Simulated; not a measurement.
# Ru, PBE: a self-consistent calculation at fixed positions

Program: an electronic-structure code (development build), plane waves with its own PAW datasets. The system is an isolated atom, molecule or cluster in a periodic box.

## Input

Lengths are in Å, energies in eV and positions fractional. Keys for the starting density, mixing and convergence are left out.

```yaml
crystal:
  lattice:
    - [11.547325, 0.0, 0.0]
    - [0.0, 11.435434, 0.0]
    - [0.0, 0.0, 11.245919]
  atoms:
    - { symbol: Ru, position: [0.5, 0.5, 0.5], spin: 4.0 }
kpoints:
  mp_grid: { grid: [1, 1, 1], shift: [0.0, 0.0, 0.0] }
magnetization:
  spin_polarized: true
scf:
  occupations: { method: fermi_dirac }
hamiltonian:
  pseudopotentials: { kind: paw }
  xc: pbe
basis:
  ecutwfc: 420
```

## Result

- Free energy: -5871.9385 eV per cell, -5871.9385 eV per atom (its zero depends on the PAW datasets)
- Energy extrapolated to zero smearing: -5871.9154 eV per cell
- Valence electrons: 16
- k-points at the start of the run: 1
- Spin: collinear
- Total spin moment of the cell: about 4.0 μB

Electrons near each atom are the smooth valence density's integral over a sphere (radii in Å: Ru 1.40). The spheres may overlap, only waves up to 11 Å⁻¹ are summed, and the values aren't ionic charges. The spin moments are the program's own, from other spheres that don't overlap.

| Atom | Electrons | Spin moment, μB |
|---|---|---|
| Ru 1 | 14.46 | 4.00 |

Long-wave Fourier components of the smooth valence density, as its integral over the cell times exp(-iG·r), in electrons:

| h k l | d, Å | Re | Im |
|---|---|---|---|
| 1 0 0 | 11.547 | -15.4 | 0.00 |
| 0 1 0 | 11.435 | -15.3 | 0.00 |
| 0 0 1 | 11.246 | -15.3 | 0.00 |
| 1 1 0 | 8.125 | 14.7 | 0.00 |
| 1 -1 0 | 8.125 | 14.7 | 0.00 |
| 1 0 1 | 8.056 | 14.7 | 0.00 |
| 1 0 -1 | 8.056 | 14.7 | 0.00 |
| 0 1 1 | 8.018 | 14.7 | 0.00 |
| 0 1 -1 | 8.018 | 14.7 | 0.00 |
| 1 1 1 | 6.586 | -14.2 | 0.00 |
| 1 1 -1 | 6.586 | -14.2 | 0.00 |
| 1 -1 1 | 6.586 | -14.2 | 0.00 |
| 1 -1 -1 | 6.586 | -14.2 | 0.00 |
| 2 0 0 | 5.774 | 13.7 | 0.00 |

This state isn't known to be the ground state.
